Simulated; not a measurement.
# TlSe2Ni2, PBEsol +U: a self-consistent calculation at fixed positions

Program: an electronic-structure code (development build), plane waves with its own PAW datasets. The cell is a known structure type with other elements put in, at an estimated volume. It was generated, and needn't be a real material.

## Input

Lengths are in Å, energies in eV and positions fractional. Keys for the starting density, mixing and convergence are left out.

```yaml
crystal:
  lattice:
    - [0.0, 3.883833, 0.0]
    - [3.883833, 0.0, 0.0]
    - [1.941917, 1.941917, -6.812015]
  atoms:
    - { symbol: Tl, position: [0.0, 0.0, 0.0] }
    - { symbol: Se, position: [0.3537, 0.3537, 0.2926] }
    - { symbol: Se, position: [0.6463, 0.6463, 0.7074] }
    - { symbol: Ni, position: [0.75, 0.25, 0.5] }
    - { symbol: Ni, position: [0.25, 0.75, 0.5] }
kpoints:
  mp_grid: { grid: [5, 5, 3], shift: [0.5, 0.5, 0.0] }
magnetization:
  spin_polarized: false
scf:
  occupations: { method: fermi_dirac, width: 0.0241 }
  lower_state_search: "off"
hamiltonian:
  pseudopotentials: { kind: paw }
  xc: pbesol
  hubbard:
    projectors: all-electron-ortho-atomic
    sites: [{ species: Ni, l: d, u_eff: 2.66 }]
basis:
  ecutwfc: 420
```

## Result

- Free energy: -33752.6391 eV per cell, -6750.5278 eV per atom (its zero depends on the PAW datasets)
- Energy extrapolated to zero smearing: -33752.6337 eV per cell
- Valence electrons: 81
- k-points at the start of the run: 24
- Spin: not polarised

Electrons near each atom are the smooth valence density's integral over a sphere (radii in Å: Tl 1.40, Se 1.40, Ni 1.38). The spheres may overlap, only waves up to 11 Å⁻¹ are summed, and the values aren't ionic charges.

| Atom | Electrons |
|---|---|
| Tl 1 | 11.14 |
| Se 2 | 15.04 |
| Se 3 | 15.04 |
| Ni 4 | 17.72 |
| Ni 5 | 17.72 |

Eigenvalues of the Hubbard occupation matrices (for one spin):

- Ni 4 3d: 0.85 0.85 0.89 0.93 0.95
- Ni 5 3d: 0.85 0.85 0.89 0.93 0.95

Long-wave Fourier components of the smooth valence density, as the integral over the cell of the density times exp(-iG·r), in electrons:

| h k l | d, Å | Re | Im |
|---|---|---|---|
| 0 0 1 | 6.812 | -30.4 | 0.00 |
| 0 1 1 | 3.735 | -6.46 | 0.00 |
| 1 0 1 | 3.735 | -6.46 | 0.00 |
| 0 1 0 | 3.735 | -6.46 | 0.00 |
| 1 0 0 | 3.735 | -6.46 | 0.00 |
| 0 0 2 | 3.406 | 16.5 | 0.00 |
| 0 1 2 | 2.952 | 26.6 | 0.00 |
| 1 0 2 | 2.952 | 26.6 | 0.00 |
| 0 1 -1 | 2.952 | 26.6 | 0.00 |
| 1 0 -1 | 2.952 | 26.6 | 0.00 |
| 1 1 1 | 2.746 | 0.60 | 0.00 |
| 1 -1 0 | 2.746 | 0.60 | 0.00 |
| 1 1 0 | 2.547 | 25.5 | 0.00 |
| 1 1 2 | 2.547 | 25.6 | 0.00 |

This state isn't known to be the ground state. Spin polarisation was switched off, and a magnetic state may lie much lower.
